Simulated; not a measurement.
# NiV2Se3, PBE: a self-consistent calculation at fixed positions

Program: an electronic-structure code (development build), plane waves with its own PAW datasets. The cell is a crystal's, with a point defect. It was generated, and needn't be a real material.

## Input

Lengths are in Å, energies in eV and positions fractional. Keys for the starting density, mixing and convergence are left out.

```yaml
crystal:
  lattice:
    - [0.10947, 3.296435, 0.011007]
    - [6.355328, -1.442161, -0.001822]
    - [2.740727, 0.070646, -5.279135]
  atoms:
    - { symbol: Ni, position: [0.981378, 0.021762, 0.99917] }
    - { symbol: V, position: [0.716502, 0.492405, 0.302682] }
    - { symbol: V, position: [0.226222, 0.511101, 0.713878] }
    - { symbol: Se, position: [0.641191, 0.263179, 0.038656] }
    - { symbol: Se, position: [0.376262, 0.751031, 0.955073] }
    - { symbol: Se, position: [0.105784, 0.232394, 0.556168] }
kpoints:
  mp_grid: { grid: [6, 3, 4], shift: [0.5, 0.0, 0.0] }
magnetization:
  spin_polarized: false
scf:
  occupations: { method: fermi_dirac }
  lower_state_search: "off"
hamiltonian:
  pseudopotentials: { kind: paw }
  xc: pbe
basis:
  ecutwfc: 420
```

## Result

- Free energy: -28072.6092 eV per cell, -4678.7682 eV per atom (its zero depends on the PAW datasets)
- Energy extrapolated to zero smearing: -28072.4909 eV per cell
- Valence electrons: 92
- k-points at the start of the run: 36
- Spin: not polarised

Electrons near each atom are the smooth valence density's integral over a sphere (radii in Å: Ni 1.38, V 1.40, Se 1.40). The spheres may overlap, only waves up to 11 Å⁻¹ are summed, and the values aren't ionic charges.

| Atom | Electrons |
|---|---|
| Ni 1 | 17.91 |
| V 2 | 12.38 |
| V 3 | 12.20 |
| Se 4 | 15.37 |
| Se 5 | 15.21 |
| Se 6 | 15.41 |

Long-wave Fourier components of the smooth valence density, as its integral over the cell times exp(-iG·r), in electrons:

| h k l | d, Å | Re | Im |
|---|---|---|---|
| 0 1 0 | 5.683 | -5.65 | -16.1 |
| 0 0 1 | 5.281 | 23.9 | 5.72 |
| 0 1 1 | 5.258 | 16.1 | 11.3 |
| 1 0 0 | 3.214 | 7.11 | -4.52 |
| 0 1 -1 | 3.203 | 19.6 | 8.17 |
| 0 2 1 | 3.188 | 0.54 | -3.56 |
| 1 -1 0 | 3.111 | 4.90 | 11.5 |
| 0 1 2 | 2.973 | 10.2 | -12.3 |
| 1 0 1 | 2.910 | 13.5 | 13.0 |
| 1 -1 -1 | 2.850 | 12.9 | -2.24 |
| 0 2 0 | 2.841 | -2.33 | -4.18 |
| 1 1 1 | 2.646 | 24.0 | 2.69 |
| 0 0 2 | 2.640 | 24.8 | -4.18 |
| 0 2 2 | 2.629 | -26.2 | 3.72 |

This state isn't known to be the ground state.
